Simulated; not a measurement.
# MgNi2Sn, r2SCAN: a self-consistent calculation at fixed positions

Program: an electronic-structure code (development build), plane waves with its own PAW datasets. The cell is a crystal's, with a point defect. It was generated, and needn't be a real material.

## Input

Lengths are in Å, energies in eV and positions fractional. Keys for the starting density, mixing and convergence are left out.

```yaml
crystal:
  lattice:
    - [0.02081, 3.08407, 2.977391]
    - [3.000725, 0.075284, 2.922917]
    - [3.008838, 3.037709, 0.067171]
  atoms:
    - { symbol: Mg, position: [0.494433, 0.460181, 0.575659] }
    - { symbol: Ni, position: [0.95874, 0.068452, 0.973159] }
    - { symbol: Ni, position: [0.194261, 0.366197, 0.246515] }
    - { symbol: Sn, position: [0.724646, 0.781899, 0.757522] }
kpoints:
  mp_grid: { grid: [5, 5, 5], shift: [0.5, 0.0, 0.5] }
magnetization:
  spin_polarized: false
scf:
  occupations: { method: gaussian, width: 0.0277 }
  lower_state_search: "off"
hamiltonian:
  pseudopotentials: { kind: paw }
  xc: r2scan
basis:
  ecutwfc: 500
```

## Result

- Free energy: -19654.4294 eV per cell, -4913.6073 eV per atom (its zero depends on the PAW datasets)
- Energy extrapolated to zero smearing: -19654.4291 eV per cell
- Valence electrons: 60
- k-points at the start of the run: 63
- Spin: not polarised

Electrons near each atom are the smooth valence density's integral over a sphere (radii in Å: Mg 1.40, Ni 1.38, Sn 1.40). The spheres may overlap, only waves up to 11 Å⁻¹ are summed, and the values aren't ionic charges.

| Atom | Electrons |
|---|---|
| Mg 1 | 9.74 |
| Ni 2 | 18.03 |
| Ni 3 | 17.88 |
| Sn 4 | 12.73 |

Long-wave Fourier components of the smooth valence density, as the integral over the cell of the density times exp(-iG·r), in electrons:

| h k l | d, Å | Re | Im |
|---|---|---|---|
| 1 1 1 | 3.500 | 11.5 | 5.93 |
| 1 0 0 | 3.468 | 10.1 | -1.15 |
| 0 0 1 | 3.396 | 8.33 | 0.47 |
| 0 1 0 | 3.384 | -2.01 | -9.88 |
| 1 0 1 | 3.021 | -2.03 | -3.31 |
| 0 1 1 | 2.994 | 1.86 | 5.81 |
| 1 1 0 | 2.915 | -0.47 | 5.06 |
| 2 1 1 | 2.142 | 33.3 | 2.21 |
| 1 1 2 | 2.137 | 31.6 | -6.26 |
| 1 -1 0 | 2.117 | 24.6 | 17.4 |
| 1 2 1 | 2.093 | 26.0 | -15.4 |
| 1 0 -1 | 2.084 | 31.6 | 8.47 |
| 0 1 -1 | 2.056 | 26.3 | -10.4 |
| 2 1 2 | 1.841 | 4.54 | 2.11 |

This state isn't known to be the ground state. Spin polarisation was switched off, and a magnetic state may lie much lower.
